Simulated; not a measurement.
# Mo4N2, PBE: a self-consistent calculation at fixed positions

Program: an electronic-structure code (development build), plane waves with its own PAW datasets. The cell is strained, with displaced atoms. It was generated, and needn't be a real material.

## Input

Lengths are in Å, energies in eV and positions fractional. Keys for the starting density, mixing and convergence are left out.

```yaml
crystal:
  lattice:
    - [0.014927, 4.218931, -0.042434]
    - [4.10152, 0.014927, 0.090783]
    - [1.971763, 2.157342, -3.95838]
  atoms:
    - { symbol: Mo, position: [0.24889, 0.289687, 0.433666] }
    - { symbol: Mo, position: [0.997023, 0.546858, 0.961148] }
    - { symbol: Mo, position: [0.443612, 0.99631, 0.996581] }
    - { symbol: Mo, position: [0.772336, 0.774066, 0.434947] }
    - { symbol: "N", position: [0.01597, 0.031624, 0.951084] }
    - { symbol: "N", position: [0.710656, 0.21705, 0.527417] }
kpoints:
  mp_grid: { grid: [5, 5, 5], shift: [0.0, 0.0, 0.0] }
magnetization:
  spin_polarized: false
scf:
  occupations: { method: fermi_dirac }
  lower_state_search: "off"
hamiltonian:
  pseudopotentials: { kind: paw }
  xc: pbe
basis:
  ecutwfc: 420
```

## Result

- Free energy: -20592.2177 eV per cell, -3432.0363 eV per atom (its zero depends on the PAW datasets)
- Energy extrapolated to zero smearing: -20592.1623 eV per cell
- Valence electrons: 66
- k-points at the start of the run: 63
- Spin: not polarised

Electrons near each atom are the smooth valence density's integral over a sphere (radii in Å: Mo 1.40, N 1.02). The spheres may overlap, only waves up to 11 Å⁻¹ are summed, and the values aren't ionic charges.

| Atom | Electrons |
|---|---|
| Mo 1 | 13.13 |
| Mo 2 | 13.19 |
| Mo 3 | 13.58 |
| Mo 4 | 13.41 |
| N 5 | 5.43 |
| N 6 | 5.29 |

Long-wave Fourier components of the smooth valence density, as its integral over the cell times exp(-iG·r), in electrons:

| h k l | d, Å | Re | Im |
|---|---|---|---|
| 0 0 1 | 3.979 | 1.26 | -3.49 |
| 1 0 1 | 3.759 | 2.88 | -4.53 |
| 0 1 0 | 3.711 | 3.96 | -1.23 |
| 1 0 0 | 3.696 | 4.76 | 0.03 |
| 0 1 1 | 3.580 | 4.34 | 5.11 |
| 1 1 1 | 2.951 | 0.56 | -1.42 |
| 1 -1 0 | 2.928 | 0.52 | -2.65 |
| 1 -1 1 | 2.411 | -15.3 | -10.6 |
| 1 1 0 | 2.390 | -17.2 | 2.91 |
| 1 1 2 | 2.351 | -15.2 | -8.46 |
| 1 -1 -1 | 2.309 | -16.2 | 0.95 |
| 0 1 -1 | 2.273 | 2.33 | 3.53 |
| 1 0 2 | 2.267 | 2.86 | 4.75 |
| 1 0 -1 | 2.225 | 2.71 | -5.73 |

This state isn't known to be the ground state.
